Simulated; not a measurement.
# Hf4Sr4In4, r2SCAN: a self-consistent calculation at fixed positions

Program: an electronic-structure code (development build), plane waves with its own PAW datasets. The cell is a known structure type with other elements put in, at an estimated volume. It was generated, and needn't be a real material.

## Input

Lengths are in Å, energies in eV and positions fractional. Keys for the starting density, mixing and convergence are left out.

```yaml
crystal:
  lattice:
    - [8.185205, 0.0, 0.0]
    - [0.0, 4.986285, 0.0]
    - [0.0, 0.0, 9.253191]
  atoms:
    - { symbol: Hf, position: [0.1484, 0.25, 0.0731] }
    - { symbol: Hf, position: [0.3516, 0.75, 0.5731] }
    - { symbol: Hf, position: [0.6484, 0.25, 0.4269] }
    - { symbol: Hf, position: [0.8516, 0.75, 0.9269] }
    - { symbol: Sr, position: [0.0214, 0.25, 0.6785] }
    - { symbol: Sr, position: [0.4786, 0.75, 0.1785] }
    - { symbol: Sr, position: [0.5214, 0.25, 0.8215] }
    - { symbol: Sr, position: [0.9786, 0.75, 0.3215] }
    - { symbol: In, position: [0.2655, 0.25, 0.3933] }
    - { symbol: In, position: [0.2345, 0.75, 0.8933] }
    - { symbol: In, position: [0.7655, 0.25, 0.1067] }
    - { symbol: In, position: [0.7345, 0.75, 0.6067] }
kpoints:
  mp_grid: { grid: [3, 4, 2], shift: [0.5, 0.5, 0.0] }
magnetization:
  spin_polarized: false
scf:
  occupations: { method: fermi_dirac }
  lower_state_search: "off"
hamiltonian:
  pseudopotentials: { kind: paw }
  xc: r2scan
basis:
  ecutwfc: 500
```

## Result

- Free energy: -99599.1365 eV per cell, -8299.9280 eV per atom (its zero depends on the PAW datasets)
- Energy extrapolated to zero smearing: -99598.8701 eV per cell
- Valence electrons: 196
- k-points at the start of the run: 8
- Spin: not polarised

Electrons near each atom are the smooth valence density's integral over a sphere (radii in Å: Hf 1.40, Sr 1.40, In 1.40). The spheres may overlap, only waves up to 11 Å⁻¹ are summed, and the values aren't ionic charges.

| Atom | Electrons |
|---|---|
| Hf 1 | 23.67 |
| Hf 2 | 23.67 |
| Hf 3 | 23.67 |
| Hf 4 | 23.67 |
| Sr 5 | 8.02 |
| Sr 6 | 8.02 |
| Sr 7 | 8.02 |
| Sr 8 | 8.02 |
| In 9 | 11.60 |
| In 10 | 11.60 |
| In 11 | 11.60 |
| In 12 | 11.60 |

Long-wave Fourier components of the smooth valence density, as its integral over the cell times exp(-iG·r), in electrons:

| h k l | d, Å | Re | Im |
|---|---|---|---|
| 1 0 1 | 6.131 | 39.4 | 0.00 |
| 1 0 -1 | 6.131 | 39.4 | 0.00 |
| 0 0 2 | 4.627 | 44.4 | 0.00 |
| 0 1 1 | 4.389 | -38.2 | 0.00 |
| 0 1 -1 | 4.389 | 38.2 | 0.00 |
| 2 0 0 | 4.093 | -37.1 | 0.00 |
| 1 0 2 | 4.028 | -17.4 | 0.00 |
| 1 0 -2 | 4.028 | 17.4 | 0.00 |
| 1 1 1 | 3.868 | -27.0 | 0.00 |
| 1 1 -1 | 3.868 | -27.0 | 0.00 |
| 1 -1 1 | 3.868 | 27.0 | 0.00 |
| 1 -1 -1 | 3.868 | 27.0 | 0.00 |
| 2 0 1 | 3.743 | -23.3 | 0.00 |
| 2 0 -1 | 3.743 | 23.3 | 0.00 |

This state isn't known to be the ground state.
